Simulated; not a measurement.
# Ni4Pb2P4, PBE: a self-consistent calculation at fixed positions

Program: an electronic-structure code (development build), plane waves with its own PAW datasets. The cell is a known structure type with other elements put in, then strained and with its atoms displaced. It was generated, and needn't be a real material.

## Input

Lengths are in Å, energies in eV and positions fractional. Keys for the starting density, mixing and convergence are left out.

```yaml
crystal:
  lattice:
    - [3.02994, -0.035402, -0.035515]
    - [1.577164, -5.330649, -0.025381]
    - [0.123108, -0.015042, -10.535863]
  atoms:
    - { symbol: Ni, position: [0.245141, 0.56104, 0.757004] }
    - { symbol: Ni, position: [0.745329, 0.454231, 0.243851] }
    - { symbol: Ni, position: [0.004294, 0.027907, 0.995089] }
    - { symbol: Ni, position: [0.043569, 0.94937, 0.496102] }
    - { symbol: Pb, position: [0.425684, 0.046407, 0.766037] }
    - { symbol: Pb, position: [0.577039, 0.940332, 0.239086] }
    - { symbol: P, position: [0.216746, 0.614446, 0.952866] }
    - { symbol: P, position: [0.818916, 0.352516, 0.448925] }
    - { symbol: P, position: [0.86577, 0.424843, 0.050025] }
    - { symbol: P, position: [0.185221, 0.60968, 0.54407] }
kpoints:
  mp_grid: { grid: [6, 4, 2], shift: [0.5, 0.0, 0.0] }
magnetization:
  spin_polarized: false
scf:
  occupations: { method: fermi_dirac }
  lower_state_search: "off"
hamiltonian:
  pseudopotentials: { kind: paw }
  xc: pbe
basis:
  ecutwfc: 420
```

## Result

- Free energy: -50193.1747 eV per cell, -5019.3175 eV per atom (its zero depends on the PAW datasets)
- Energy extrapolated to zero smearing: -50193.0735 eV per cell
- Valence electrons: 120
- k-points at the start of the run: 24
- Spin: not polarised

Electrons near each atom are the smooth valence density's integral over a sphere (radii in Å: Ni 1.38, Pb 1.40, P 1.39). The spheres may overlap, only waves up to 11 Å⁻¹ are summed, and the values aren't ionic charges.

| Atom | Electrons |
|---|---|
| Ni 1 | 17.78 |
| Ni 2 | 17.88 |
| Ni 3 | 17.74 |
| Ni 4 | 18.06 |
| Pb 5 | 12.04 |
| Pb 6 | 12.04 |
| P 7 | 5.41 |
| P 8 | 4.90 |
| P 9 | 5.45 |
| P 10 | 5.44 |

Long-wave Fourier components of the smooth valence density, as its integral over the cell times exp(-iG·r), in electrons:

| h k l | d, Å | Re | Im |
|---|---|---|---|
| 0 0 1 | 10.534 | 3.65 | -0.20 |
| 0 1 0 | 5.312 | 10.8 | 4.77 |
| 0 0 2 | 5.267 | -9.91 | 2.84 |
| 0 1 1 | 4.748 | -5.74 | -5.59 |
| 0 1 -1 | 4.738 | 6.03 | -7.60 |
| 0 1 2 | 3.745 | 34.1 | 2.66 |
| 0 1 -2 | 3.736 | 33.1 | -2.22 |
| 0 0 3 | 3.511 | -8.03 | 0.26 |
| 0 1 3 | 2.932 | 1.33 | -6.49 |
| 1 1 0 | 2.931 | 22.8 | -2.78 |
| 0 1 -3 | 2.926 | -1.54 | -6.34 |
| 1 0 0 | 2.895 | 16.3 | -4.29 |
| 1 1 1 | 2.841 | -26.5 | -2.70 |
| 1 0 1 | 2.807 | 33.8 | 3.29 |

This state isn't known to be the ground state.
